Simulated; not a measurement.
# LaN, r2SCAN: a self-consistent calculation at fixed positions

Program: an electronic-structure code (development build), plane waves with its own PAW datasets. The cell is a known structure type with other elements put in, at an estimated volume. It was generated, and needn't be a real material.

## Input

Lengths are in Å, energies in eV and positions fractional. Keys for the starting density, mixing and convergence are left out.

```yaml
crystal:
  lattice:
    - [0.0, 2.729586, 2.729586]
    - [2.729586, 0.0, 2.729586]
    - [2.729586, 2.729586, 0.0]
  atoms:
    - { symbol: La, position: [0.0, 0.0, 0.0] }
    - { symbol: "N", position: [0.5, 0.5, 0.5] }
kpoints:
  mp_grid: { grid: [6, 6, 6], shift: [0.0, 0.0, 0.0] }
magnetization:
  spin_polarized: false
scf:
  occupations: { method: fermi_dirac, width: 0.0703 }
  lower_state_search: "off"
hamiltonian:
  pseudopotentials: { kind: paw }
  xc: r2scan
basis:
  ecutwfc: 500
```

## Result

- Free energy: -6652.4190 eV per cell, -3326.2095 eV per atom (its zero depends on the PAW datasets)
- Energy extrapolated to zero smearing: -6652.4187 eV per cell
- Valence electrons: 16
- k-points at the start of the run: 16
- Spin: not polarised

Electrons near each atom are the smooth valence density's integral over a sphere (radii in Å: La 1.40, N 1.02). The spheres may overlap, only waves up to 11 Å⁻¹ are summed, and the values aren't ionic charges.

| Atom | Electrons |
|---|---|
| La 1 | 8.15 |
| N 2 | 4.69 |

Long-wave Fourier components of the smooth valence density, as its integral over the cell times exp(-iG·r), in electrons:

| h k l | d, Å | Re | Im |
|---|---|---|---|
| 0 0 1 | 3.152 | 0.65 | 0.00 |
| 0 1 0 | 3.152 | 0.65 | 0.00 |
| 1 0 0 | 3.152 | 0.65 | 0.00 |
| 1 1 1 | 3.152 | 0.65 | 0.00 |
| 0 1 1 | 2.730 | 6.65 | 0.00 |
| 1 0 1 | 2.730 | 6.65 | 0.00 |
| 1 1 0 | 2.730 | 6.65 | 0.00 |
| 0 1 -1 | 1.930 | 3.03 | 0.00 |
| 1 0 -1 | 1.930 | 3.03 | 0.00 |
| 1 1 2 | 1.930 | 3.03 | 0.00 |
| 1 2 1 | 1.930 | 3.03 | 0.00 |
| 1 -1 0 | 1.930 | 3.03 | 0.00 |
| 2 1 1 | 1.930 | 3.03 | 0.00 |
| 1 1 -1 | 1.646 | -0.75 | 0.00 |

This state isn't known to be the ground state.
